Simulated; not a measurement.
# Nd2Ga2, PBE: a self-consistent calculation at fixed positions

Program: an electronic-structure code (development build), plane waves with its own PAW datasets. The cell is strained, with displaced atoms. It was generated, and needn't be a real material.

## Input

Lengths are in Å, energies in eV and positions fractional. Keys for the starting density, mixing and convergence are left out.

```yaml
crystal:
  lattice:
    - [4.449586, 0.013719, 0.002858]
    - [2.207424, -5.62799, -0.012582]
    - [-0.002695, -0.010435, -4.206318]
  atoms:
    - { symbol: Nd, position: [0.162086, 0.719298, 0.822244] }
    - { symbol: Nd, position: [0.948511, 0.224415, 0.243182] }
    - { symbol: Ga, position: [0.457322, 0.211988, 0.706483] }
    - { symbol: Ga, position: [0.596001, 0.808236, 0.268068] }
kpoints:
  mp_grid: { grid: [4, 3, 4], shift: [0.0, 0.0, 0.5] }
magnetization:
  spin_polarized: false
scf:
  occupations: { method: fermi_dirac }
  lower_state_search: "off"
hamiltonian:
  pseudopotentials: { kind: paw }
  xc: pbe
basis:
  ecutwfc: 420
```

## Result

- Free energy: -22226.3563 eV per cell, -5556.5891 eV per atom (its zero depends on the PAW datasets)
- Energy extrapolated to zero smearing: -22225.7679 eV per cell
- Valence electrons: 54
- k-points at the start of the run: 24
- Spin: not polarised

Electrons near each atom are the smooth valence density's integral over a sphere (radii in Å: Nd 1.40, Ga 1.40). The spheres may overlap, only waves up to 11 Å⁻¹ are summed, and the values aren't ionic charges.

| Atom | Electrons |
|---|---|
| Nd 1 | 11.54 |
| Nd 2 | 11.54 |
| Ga 3 | 12.03 |
| Ga 4 | 12.01 |

Long-wave Fourier components of the smooth valence density, as the integral over the cell of the density times exp(-iG·r), in electrons:

| h k l | d, Å | Re | Im |
|---|---|---|---|
| 0 1 0 | 5.635 | 6.53 | -0.52 |
| 0 0 1 | 4.206 | 0.30 | -1.27 |
| 1 0 0 | 4.147 | -5.59 | -1.67 |
| 1 1 0 | 4.130 | -2.98 | 1.39 |
| 0 1 1 | 3.379 | 2.58 | 0.69 |
| 0 1 -1 | 3.363 | -5.78 | 8.19 |
| 1 0 -1 | 2.958 | -9.36 | 1.80 |
| 1 0 1 | 2.949 | 19.1 | -6.19 |
| 1 1 1 | 2.948 | -17.9 | 4.47 |
| 1 1 -1 | 2.946 | 26.3 | -4.32 |
| 1 -1 0 | 2.879 | -4.42 | 3.65 |
| 1 2 0 | 2.862 | -1.23 | -2.68 |
| 0 2 0 | 2.817 | -25.6 | -2.29 |
| 1 -1 -1 | 2.381 | -23.3 | 5.49 |

This state isn't known to be the ground state. Spin polarisation was switched off, and a magnetic state may lie much lower.
